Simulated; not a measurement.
# Cu2Te4Ga2, PBE: a self-consistent calculation at fixed positions

Program: an electronic-structure code (development build), plane waves with its own PAW datasets. The cell is strained, with displaced atoms. It was generated, and needn't be a real material.

## Input

Lengths are in Å, energies in eV and positions fractional. Keys for the starting density, mixing and convergence are left out.

```yaml
crystal:
  lattice:
    - [-0.169295, 6.138591, 0.006802]
    - [6.101292, -0.169295, 0.052617]
    - [2.913723, 2.97789, -6.016747]
  atoms:
    - { symbol: Cu, position: [0.977659, 0.07641, 0.982758] }
    - { symbol: Cu, position: [0.743064, 0.293911, 0.486416] }
    - { symbol: Te, position: [0.368587, 0.320862, 0.779732] }
    - { symbol: Te, position: [0.654002, 0.175069, 0.212821] }
    - { symbol: Te, position: [0.910253, 0.895105, 0.710715] }
    - { symbol: Te, position: [0.143277, 0.609898, 0.24546] }
    - { symbol: Ga, position: [0.529429, 0.535392, 0.995629] }
    - { symbol: Ga, position: [0.274322, 0.739587, 0.486123] }
kpoints:
  mp_grid: { grid: [4, 4, 3], shift: [0.0, 0.5, 0.5] }
magnetization:
  spin_polarized: false
scf:
  occupations: { method: fermi_dirac }
  lower_state_search: "off"
hamiltonian:
  pseudopotentials: { kind: paw }
  xc: pbe
basis:
  ecutwfc: 420
```

## Result

- Free energy: -48737.1641 eV per cell, -6092.1455 eV per atom (its zero depends on the PAW datasets)
- Energy extrapolated to zero smearing: -48737.1602 eV per cell
- Valence electrons: 128
- k-points at the start of the run: 24
- Spin: not polarised

Electrons near each atom are the smooth valence density's integral over a sphere (radii in Å: Cu 1.40, Te 1.40, Ga 1.40). The spheres may overlap, only waves up to 11 Å⁻¹ are summed, and the values aren't ionic charges.

| Atom | Electrons |
|---|---|
| Cu 1 | 18.76 |
| Cu 2 | 18.53 |
| Te 3 | 14.21 |
| Te 4 | 14.29 |
| Te 5 | 14.15 |
| Te 6 | 14.23 |
| Ga 7 | 12.10 |
| Ga 8 | 11.91 |

Long-wave Fourier components of the smooth valence density, as the integral over the cell of the density times exp(-iG·r), in electrons:

| h k l | d, Å | Re | Im |
|---|---|---|---|
| 0 0 1 | 6.046 | 2.76 | -0.54 |
| 0 1 0 | 5.480 | -0.56 | -18.2 |
| 1 0 0 | 5.475 | 6.53 | 8.52 |
| 1 0 1 | 5.462 | 5.63 | -0.10 |
| 0 1 1 | 5.404 | 8.36 | 3.95 |
| 1 -1 0 | 4.447 | -2.24 | 3.33 |
| 1 1 1 | 4.207 | -1.12 | -9.34 |
| 1 -1 1 | 3.600 | 47.2 | 56.9 |
| 1 -1 -1 | 3.564 | 39.5 | -33.5 |
| 1 1 0 | 3.476 | 53.2 | 26.1 |
| 1 1 2 | 3.431 | 51.0 | -47.0 |
| 0 1 -1 | 3.389 | 6.11 | -13.5 |
| 1 0 -1 | 3.373 | 0.74 | -5.40 |
| 1 0 2 | 3.364 | 8.18 | 10.3 |

This state isn't known to be the ground state.
